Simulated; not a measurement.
# Br2N2Hf2, r2SCAN: a self-consistent calculation at fixed positions

Program: an electronic-structure code (development build), plane waves with its own PAW datasets. The cell is a slab in vacuum. It was generated, and needn't be a real material.

## Input

Lengths are in Å, energies in eV and positions fractional. Keys for the starting density, mixing and convergence are left out.

```yaml
crystal:
  lattice:
    - [3.657326, 0.0, 0.0]
    - [0.01826, -4.212174, 0.0]
    - [0.0, 0.0, 23.48890035]
  atoms:
    - { symbol: Br, position: [0.181193, 0.292542, 0.36187305] }
    - { symbol: Br, position: [0.78584, 0.779199, 0.46745015] }
    - { symbol: "N", position: [0.227005, 0.251515, 0.58911583] }
    - { symbol: "N", position: [0.755723, 0.763726, 0.60429267] }
    - { symbol: Hf, position: [0.706921, 0.254366, 0.63812695] }
    - { symbol: Hf, position: [0.269315, 0.776368, 0.55502004] }
kpoints:
  mp_grid: { grid: [5, 4, 1], shift: [0.0, 0.5, 0.0] }
magnetization:
  spin_polarized: false
scf:
  occupations: { method: fermi_dirac }
  lower_state_search: "off"
hamiltonian:
  pseudopotentials: { kind: paw }
  xc: r2scan
efield:
  axis: 3
  dipole_correction: true
basis:
  ecutwfc: 500
```

## Result

- Free energy: -37827.1815 eV per cell, -6304.5302 eV per atom (its zero depends on the PAW datasets)
- Energy extrapolated to zero smearing: -37827.1052 eV per cell
- Valence electrons: 76
- k-points at the start of the run: 10
- Spin: not polarised

Electrons near each atom are the smooth valence density's integral over a sphere (radii in Å: Br 1.40, N 1.02, Hf 1.40). The spheres may overlap, only waves up to 11 Å⁻¹ are summed, and the values aren't ionic charges.

| Atom | Electrons |
|---|---|
| Br 1 | 5.78 |
| Br 2 | 6.09 |
| N 3 | 4.99 |
| N 4 | 4.99 |
| Hf 5 | 23.94 |
| Hf 6 | 23.98 |

Long-wave Fourier components of the smooth valence density, as the integral over the cell of the density times exp(-iG·r), in electrons:

| h k l | d, Å | Re | Im |
|---|---|---|---|
| 0 0 1 | 23.489 | -60.2 | 27.3 |
| 0 0 2 | 11.745 | 23.5 | -40.7 |
| 0 0 3 | 7.830 | 11.0 | 35.6 |
| 0 0 4 | 5.872 | -25.7 | -18.8 |
| 0 0 5 | 4.698 | 19.1 | 2.49 |
| 0 1 0 | 4.212 | 2.82 | -0.11 |
| 0 1 1 | 4.146 | 2.89 | -5.39 |
| 0 1 -1 | 4.146 | -9.12 | -8.69 |
| 0 1 2 | 3.965 | -0.86 | 19.5 |
| 0 1 -2 | 3.965 | 8.04 | 24.8 |
| 0 0 6 | 3.915 | -3.97 | 4.40 |
| 0 1 3 | 3.709 | -9.46 | -28.7 |
| 0 1 -3 | 3.709 | 2.65 | -34.5 |
| 1 0 0 | 3.657 | -4.30 | -0.21 |

This state isn't known to be the ground state.
